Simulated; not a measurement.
# Bi2Cd2I2Se4, HSE06: a self-consistent calculation at fixed positions

Program: an electronic-structure code (development build), plane waves with its own PAW datasets. The cell is strained, with displaced atoms. It was generated, and needn't be a real material.

## Input

Lengths are in Å, energies in eV and positions fractional. Keys for the starting density, mixing and convergence are left out.

```yaml
crystal:
  lattice:
    - [-0.034053, 4.224237, 0.058955]
    - [6.86894, -2.167597, 0.025766]
    - [0.074623, -0.144607, -10.321697]
  atoms:
    - { symbol: Bi, position: [0.316046, 0.569515, 0.319967] }
    - { symbol: Bi, position: [0.712364, 0.415674, 0.696065] }
    - { symbol: Cd, position: [0.999728, 0.978467, 0.522145] }
    - { symbol: Cd, position: [0.98058, 0.005941, 0.013268] }
    - { symbol: I, position: [0.404864, 0.746383, 0.918274] }
    - { symbol: I, position: [0.643967, 0.293106, 0.086443] }
    - { symbol: Se, position: [0.961565, 0.864389, 0.259224] }
    - { symbol: Se, position: [0.062182, 0.145248, 0.760445] }
    - { symbol: Se, position: [0.361608, 0.702335, 0.579596] }
    - { symbol: Se, position: [0.609503, 0.279464, 0.44261] }
kpoints:
  mp_grid: { grid: [3, 2, 1], shift: [0, 0, 0] }
magnetization:
  spin_polarized: false
scf:
  occupations: { method: fermi_dirac }
hamiltonian:
  pseudopotentials: { kind: paw }
  xc: hse06
basis:
  ecutwfc: 420
```

## Result

The hybrid ran on the mesh above. Its free energy and density were then corrected to a 5×3×2 mesh, by adding the change that a PBE run showed between the two meshes.

- Free energy: -78238.7310 eV per cell, -7823.8731 eV per atom (its zero depends on the PAW datasets)
- Valence electrons: 168
- k-points at the start of the run: 4
- Spin: not polarised

Electrons near each atom are the smooth valence density's integral over a sphere (radii in Å: Bi 1.40, Cd 1.40, I 1.40, Se 1.40). The spheres may overlap, only waves up to 11 Å⁻¹ are summed, and the values aren't ionic charges.

| Atom | Electrons |
|---|---|
| Bi 1 | 12.53 |
| Bi 2 | 12.59 |
| Cd 3 | 18.53 |
| Cd 4 | 18.63 |
| I 5 | 15.14 |
| I 6 | 15.11 |
| Se 7 | 14.93 |
| Se 8 | 14.98 |
| Se 9 | 14.96 |
| Se 10 | 14.93 |

Long-wave Fourier components of the smooth valence density, as its integral over the cell times exp(-iG·r), in electrons:

| h k l | d, Å | Re | Im |
|---|---|---|---|
| 0 0 1 | 10.319 | -10.4 | 3.11 |
| 0 1 0 | 6.851 | 20.8 | 0.31 |
| 0 1 -1 | 5.711 | 4.77 | -3.75 |
| 0 1 1 | 5.705 | 17.0 | -1.56 |
| 0 0 2 | 5.160 | 21.2 | -5.38 |
| 0 1 -2 | 4.124 | 30.4 | 3.34 |
| 0 1 2 | 4.119 | 12.8 | -0.93 |
| 1 -1 0 | 4.054 | 22.2 | -0.14 |
| 1 0 0 | 4.017 | 12.9 | 1.87 |
| 1 -1 -1 | 3.808 | 15.0 | 7.35 |
| 1 0 -1 | 3.778 | -3.31 | 5.03 |
| 1 -1 1 | 3.739 | -13.4 | 4.12 |
| 1 0 1 | 3.710 | 9.94 | 5.23 |
| 0 0 3 | 3.440 | 10.0 | 1.27 |

This state isn't known to be the ground state.
